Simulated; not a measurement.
# F2Hf2O2Mn, LDA: a self-consistent calculation at fixed positions

Program: an electronic-structure code (development build), plane waves with its own PAW datasets. The cell is a known structure type with other elements put in, at an estimated volume. It was generated, and needn't be a real material.

## Input

Lengths are in Å, energies in eV and positions fractional. Keys for the starting density, mixing and convergence are left out.

```yaml
crystal:
  lattice:
    - [0.0, 3.74330846, 0.0]
    - [3.74330846, 0.0, 0.0]
    - [1.87165372, 1.87165372, -6.35032304]
  atoms:
    - { symbol: F, position: [0.75, 0.25, 0.5] }
    - { symbol: F, position: [0.25, 0.75, 0.5] }
    - { symbol: Hf, position: [0.3652, 0.3652, 0.2696] }
    - { symbol: Hf, position: [0.6348, 0.6348, 0.7304] }
    - { symbol: O, position: [0.5, 0.0, 0.0] }
    - { symbol: O, position: [0.0, 0.5, 0.0] }
    - { symbol: Mn, position: [0.0, 0.0, 0.0] }
kpoints:
  mp_grid: { grid: [5, 5, 3], shift: [0.0, 0.0, 0.5] }
magnetization:
  spin_polarized: false
scf:
  occupations: { method: gaussian, width: 0.2133 }
  lower_state_search: "off"
hamiltonian:
  pseudopotentials: { kind: paw }
  xc: lda
basis:
  ecutwfc: 420
```

## Result

- Free energy: -37494.9158 eV per cell, -5356.4165 eV per atom (its zero depends on the PAW datasets)
- Energy extrapolated to zero smearing: -37494.8233 eV per cell
- Valence electrons: 93
- k-points at the start of the run: 24
- Spin: not polarised

Electrons near each atom are the smooth valence density's integral over a sphere (radii in Å: F 0.96, Hf 1.40, O 0.95, Mn 1.40). The spheres may overlap, only waves up to 11 Å⁻¹ are summed, and the values aren't ionic charges.

| Atom | Electrons |
|---|---|
| F 1 | 6.70 |
| F 2 | 6.70 |
| Hf 3 | 23.75 |
| Hf 4 | 23.75 |
| O 5 | 5.70 |
| O 6 | 5.70 |
| Mn 7 | 15.80 |

Long-wave Fourier components of the smooth valence density, as its integral over the cell times exp(-iG·r), in electrons:

| h k l | d, Å | Re | Im |
|---|---|---|---|
| 0 0 1 | 6.350 | 6.09 | 0.00 |
| 0 1 1 | 3.591 | -13.9 | 0.00 |
| 1 0 1 | 3.591 | -13.9 | 0.00 |
| 0 1 0 | 3.591 | -13.9 | 0.00 |
| 1 0 0 | 3.591 | -13.9 | 0.00 |
| 0 0 2 | 3.175 | -4.10 | 0.00 |
| 0 1 2 | 2.804 | 37.2 | 0.00 |
| 0 1 -1 | 2.804 | 37.2 | 0.00 |
| 1 0 2 | 2.804 | 37.2 | 0.00 |
| 1 0 -1 | 2.804 | 37.2 | 0.00 |
| 1 1 1 | 2.647 | 23.4 | 0.00 |
| 1 -1 0 | 2.647 | 23.4 | 0.00 |
| 1 1 0 | 2.443 | 7.40 | 0.00 |
| 1 1 2 | 2.443 | 7.40 | 0.00 |

This state isn't known to be the ground state.
